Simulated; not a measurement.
# Pb8Cd8Li16, PBEsol: a self-consistent calculation at fixed positions

Program: an electronic-structure code (development build), plane waves with its own PAW datasets. The cell is strained, with displaced atoms. It was generated, and needn't be a real material.

## Input

Lengths are in Å, energies in eV and positions fractional. Keys for the starting density, mixing and convergence are left out.

```yaml
crystal:
  lattice:
    - [-3.338953, 6.692832, 3.416489]
    - [6.673323, -0.001515, 6.831425]
    - [3.305653, 6.661047, -3.38622]
  atoms:
    - { symbol: Pb, position: [0.233509, 0.476043, 0.21789] }
    - { symbol: Pb, position: [0.258874, 0.987877, 0.238915] }
    - { symbol: Pb, position: [0.757115, 0.745313, 0.211628] }
    - { symbol: Pb, position: [0.793646, 0.008954, 0.756352] }
    - { symbol: Pb, position: [0.791507, 0.26644, 0.263466] }
    - { symbol: Pb, position: [0.766543, 0.493325, 0.77018] }
    - { symbol: Pb, position: [0.253039, 0.248797, 0.737] }
    - { symbol: Pb, position: [0.251765, 0.744572, 0.778951] }
    - { symbol: Cd, position: [0.038702, 0.005784, 0.984129] }
    - { symbol: Cd, position: [0.989685, 0.497752, 0.002177] }
    - { symbol: Cd, position: [0.482364, 0.498923, 0.502686] }
    - { symbol: Cd, position: [0.514612, 0.728856, 0.007221] }
    - { symbol: Cd, position: [0.531991, 0.967207, 0.480871] }
    - { symbol: Cd, position: [0.489088, 0.231487, 0.007993] }
    - { symbol: Cd, position: [0.038411, 0.249121, 0.506156] }
    - { symbol: Cd, position: [0.989292, 0.73925, 0.519875] }
    - { symbol: Li, position: [0.14929, 0.246107, 0.149889] }
    - { symbol: Li, position: [0.105068, 0.768597, 0.127564] }
    - { symbol: Li, position: [0.626354, 0.768826, 0.642503] }
    - { symbol: Li, position: [0.654985, 0.03526, 0.106199] }
    - { symbol: Li, position: [0.617426, 0.232785, 0.628674] }
    - { symbol: Li, position: [0.624525, 0.504811, 0.115192] }
    - { symbol: Li, position: [0.085154, 0.479634, 0.642769] }
    - { symbol: Li, position: [0.144088, 0.969723, 0.611781] }
    - { symbol: Li, position: [0.308658, 0.766189, 0.3936] }
    - { symbol: Li, position: [0.38334, 0.2155, 0.410828] }
    - { symbol: Li, position: [0.866375, 0.964961, 0.410759] }
    - { symbol: Li, position: [0.890429, 0.261193, 0.90353] }
    - { symbol: Li, position: [0.847358, 0.484504, 0.364163] }
    - { symbol: Li, position: [0.870696, 0.775094, 0.855696] }
    - { symbol: Li, position: [0.38618, 0.501035, 0.912744] }
    - { symbol: Li, position: [0.386226, 0.00943, 0.863135] }
kpoints:
  mp_grid: { grid: [3, 2, 3], shift: [0.5, 0.0, 0.0] }
magnetization:
  spin_polarized: false
scf:
  occupations: { method: fermi_dirac }
  lower_state_search: "off"
hamiltonian:
  pseudopotentials: { kind: paw }
  xc: pbesol
basis:
  ecutwfc: 420
```

## Result

- Free energy: -162765.3643 eV per cell, -5086.4176 eV per atom (its zero depends on the PAW datasets)
- Energy extrapolated to zero smearing: -162765.1783 eV per cell
- Valence electrons: 320
- k-points at the start of the run: 10
- Spin: not polarised

Electrons near each atom are the smooth valence density's integral over a sphere (radii in Å: Pb 1.40, Cd 1.40, Li 1.40). The spheres may overlap, only waves up to 11 Å⁻¹ are summed, and the values aren't ionic charges.

| Atom | Electrons |
|---|---|
| Pb 1 | 12.14 |
| Pb 2 | 12.13 |
| Pb 3 | 12.11 |
| Pb 4 | 12.16 |
| Pb 5 | 12.14 |
| Pb 6 | 12.14 |
| Pb 7 | 12.14 |
| Pb 8 | 12.10 |
| Cd 9 | 18.76 |
| Cd 10 | 18.80 |
| Cd 11 | 18.66 |
| Cd 12 | 18.77 |
| Cd 13 | 18.76 |
| Cd 14 | 18.76 |
| Cd 15 | 18.77 |
| Cd 16 | 18.79 |
| Li 17 | 3.01 |
| Li 18 | 2.84 |
| Li 19 | 2.74 |
| Li 20 | 2.77 |
| Li 21 | 2.67 |
| Li 22 | 2.86 |
| Li 23 | 2.93 |
| Li 24 | 2.82 |
| Li 25 | 2.82 |
| Li 26 | 2.82 |
| Li 27 | 2.79 |
| Li 28 | 2.86 |
| Li 29 | 2.94 |
| Li 30 | 2.94 |
| Li 31 | 2.92 |
| Li 32 | 2.77 |

Long-wave Fourier components of the smooth valence density, as its integral over the cell times exp(-iG·r), in electrons:

| h k l | d, Å | Re | Im |
|---|---|---|---|
| 0 1 0 | 9.547 | -1.88 | 0.38 |
| 1 0 0 | 7.769 | 8.81 | -4.70 |
| 0 0 1 | 7.720 | 8.62 | 2.15 |
| 1 0 1 | 6.677 | -0.52 | 6.25 |
| 1 1 0 | 6.083 | -10.6 | -7.90 |
| 0 1 -1 | 6.061 | -1.63 | -0.14 |
| 1 -1 0 | 5.971 | 7.73 | 1.70 |
| 0 1 1 | 5.947 | -5.02 | 2.65 |
| 1 -1 1 | 5.473 | 0.75 | -4.76 |
| 1 1 1 | 5.470 | -2.27 | -0.01 |
| 0 2 0 | 4.774 | -0.87 | 3.14 |
| 1 0 -1 | 4.753 | -0.81 | -7.16 |
| 1 1 -1 | 4.295 | 8.00 | -14.0 |
| 1 -1 -1 | 4.216 | -2.78 | -15.1 |

This state isn't known to be the ground state.
